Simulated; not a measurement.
# Cr2F10Ca2, r2SCAN: a self-consistent calculation at fixed positions

Program: an electronic-structure code (development build), plane waves with its own PAW datasets. The cell is a slab in vacuum. It was generated, and needn't be a real material.

## Input

Lengths are in Å, energies in eV and positions fractional. Keys for the starting density, mixing and convergence are left out.

```yaml
crystal:
  lattice:
    - [5.685776, 0.0, 0.0]
    - [1.495388, -5.269488, 0.0]
    - [0.0, 0.0, 22.73822138]
  atoms:
    - { symbol: Cr, position: [0.06918, 0.079987, 0.40648425] }
    - { symbol: Cr, position: [0.255951, 0.217281, 0.54919932] }
    - { symbol: F, position: [0.907362, 0.846332, 0.44309936] }
    - { symbol: F, position: [0.486708, 0.400429, 0.51505354] }
    - { symbol: F, position: [0.234553, 0.264698, 0.37381992] }
    - { symbol: F, position: [0.067344, 0.042762, 0.58729957] }
    - { symbol: Ca, position: [0.840402, 0.834, 0.62618009] }
    - { symbol: Ca, position: [0.711078, 0.608728, 0.47887141] }
    - { symbol: F, position: [0.38847, 0.774297, 0.41792504] }
    - { symbol: F, position: [0.528387, 0.915369, 0.54594751] }
    - { symbol: F, position: [0.772348, 0.333324, 0.39788961] }
    - { symbol: F, position: [0.967288, 0.527924, 0.56144327] }
    - { symbol: F, position: [0.445389, 0.243202, 0.62615718] }
    - { symbol: F, position: [0.084344, 0.210913, 0.47740917] }
kpoints:
  mp_grid: { grid: [4, 4, 1], shift: [0.0, 0.5, 0.0] }
magnetization:
  spin_polarized: false
scf:
  occupations: { method: gaussian, width: 0.2293 }
  lower_state_search: "off"
hamiltonian:
  pseudopotentials: { kind: paw }
  xc: r2scan
efield:
  axis: 3
  dipole_correction: true
basis:
  ecutwfc: 500
```

## Result

- Free energy: -18516.1838 eV per cell, -1322.5846 eV per atom (its zero depends on the PAW datasets)
- Energy extrapolated to zero smearing: -18515.9457 eV per cell
- Valence electrons: 118
- k-points at the start of the run: 8
- Spin: not polarised

Electrons near each atom are the smooth valence density's integral over a sphere (radii in Å: Cr 1.40, F 0.96, Ca 1.40). The spheres may overlap, only waves up to 11 Å⁻¹ are summed, and the values aren't ionic charges.

| Atom | Electrons |
|---|---|
| Cr 1 | 14.45 |
| Cr 2 | 13.92 |
| F 3 | 6.75 |
| F 4 | 6.74 |
| F 5 | 6.71 |
| F 6 | 6.78 |
| Ca 7 | 8.38 |
| Ca 8 | 8.66 |
| F 9 | 6.69 |
| F 10 | 6.76 |
| F 11 | 6.72 |
| F 12 | 6.76 |
| F 13 | 6.69 |
| F 14 | 6.82 |

Long-wave Fourier components of the smooth valence density, as its integral over the cell times exp(-iG·r), in electrons:

| h k l | d, Å | Re | Im |
|---|---|---|---|
| 0 0 1 | 22.738 | -102 | -0.04 |
| 0 0 2 | 11.369 | 63.1 | 0.75 |
| 0 0 3 | 7.579 | -17.8 | -1.39 |
| 0 0 4 | 5.685 | -15.9 | 0.33 |
| 1 0 0 | 5.470 | 12.9 | -9.69 |
| 1 0 1 | 5.318 | -13.1 | 2.88 |
| 1 0 -1 | 5.318 | -8.23 | 13.7 |
| 0 1 0 | 5.269 | 13.2 | -20.1 |
| 0 1 1 | 5.133 | -12.7 | 17.7 |
| 0 1 -1 | 5.133 | -7.34 | 15.2 |
| 1 0 2 | 4.929 | 5.99 | 4.17 |
| 1 0 -2 | 4.929 | 3.28 | -13.4 |
| 0 1 2 | 4.781 | 3.66 | -8.52 |
| 0 1 -2 | 4.781 | -0.06 | -6.59 |

This state isn't known to be the ground state.
